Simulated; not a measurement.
# Br2F7ORb2, r2SCAN: a self-consistent calculation at fixed positions

Program: an electronic-structure code (development build), plane waves with its own PAW datasets. The cell is a crystal's, with a point defect. It was generated, and needn't be a real material.

## Input

Lengths are in Å, energies in eV and positions fractional. Keys for the starting density, mixing and convergence are left out.

```yaml
crystal:
  lattice:
    - [-0.044177, 6.184958, 0.0285]
    - [6.164911, -0.044177, 0.007845]
    - [3.053271, 3.044612, -5.566237]
  atoms:
    - { symbol: Br, position: [0.506484, 0.001534, 0.000493] }
    - { symbol: Br, position: [0.000298, 0.516265, 0.996955] }
    - { symbol: F, position: [0.76238, 0.264329, 0.768526] }
    - { symbol: F, position: [0.26897, 0.45789, 0.764926] }
    - { symbol: F, position: [0.469416, 0.965217, 0.764512] }
    - { symbol: F, position: [0.967888, 0.770457, 0.762422] }
    - { symbol: F, position: [0.731833, 0.528203, 0.236866] }
    - { symbol: F, position: [0.231914, 0.733678, 0.23899] }
    - { symbol: F, position: [0.038038, 0.240301, 0.229688] }
    - { symbol: O, position: [0.53457, 0.035428, 0.230968] }
    - { symbol: Rb, position: [0.99792, 0.994553, 0.005707] }
    - { symbol: Rb, position: [0.507217, 0.495297, 0.001063] }
kpoints:
  mp_grid: { grid: [4, 4, 3], shift: [0.0, 0.0, 0.0] }
magnetization:
  spin_polarized: true
scf:
  occupations: { method: fermi_dirac }
hamiltonian:
  pseudopotentials: { kind: paw }
  xc: r2scan
total_charge: 1
basis:
  ecutwfc: 500
```

## Result

- Free energy: -18371.6862 eV per cell, -1530.9738 eV per atom (its zero depends on the PAW datasets)
- Energy extrapolated to zero smearing: -18371.6097 eV per cell
- Valence electrons: 86
- k-points at the start of the run: 26
- Spin: collinear
- Total spin moment of the cell: about 2.0 μB

Electrons near each atom are the smooth valence density's integral over a sphere (radii in Å: Br 1.40, F 0.96, O 0.95, Rb 1.40). The spheres may overlap, only waves up to 11 Å⁻¹ are summed, and the values aren't ionic charges. The spin moments are the program's own, from other spheres that don't overlap.

| Atom | Electrons | Spin moment, μB |
|---|---|---|
| Br 1 | 7.17 | 0.10 |
| Br 2 | 6.89 | 0.09 |
| F 3 | 6.71 | 0.07 |
| F 4 | 6.65 | 0.07 |
| F 5 | 6.67 | 0.17 |
| F 6 | 6.70 | 0.05 |
| F 7 | 6.69 | 0.05 |
| F 8 | 6.68 | 0.08 |
| F 9 | 6.67 | 0.06 |
| O 10 | 5.44 | 0.74 |
| Rb 11 | 7.56 | 0.01 |
| Rb 12 | 7.56 | 0.01 |

Long-wave Fourier components of the smooth valence density, as its integral over the cell times exp(-iG·r), in electrons:

| h k l | d, Å | Re | Im |
|---|---|---|---|
| 0 0 1 | 5.584 | 28.5 | 0.85 |
| 1 0 0 | 5.432 | 0.73 | 0.23 |
| 0 1 0 | 5.403 | -1.03 | 0.08 |
| 0 1 1 | 5.391 | 0.39 | 1.14 |
| 1 0 1 | 5.389 | -0.38 | -0.65 |
| 1 -1 0 | 4.397 | -12.2 | -0.93 |
| 1 1 1 | 4.335 | -14.1 | -0.68 |
| 1 -1 -1 | 3.463 | 2.23 | 0.23 |
| 1 -1 1 | 3.447 | 2.02 | -0.98 |
| 1 1 0 | 3.438 | 2.83 | 0.62 |
| 1 1 2 | 3.410 | 1.35 | 0.76 |
| 1 0 -1 | 3.203 | 0.49 | 1.91 |
| 0 1 -1 | 3.191 | -0.19 | -1.77 |
| 0 1 2 | 3.183 | 0.89 | -0.23 |

This state isn't known to be the ground state.
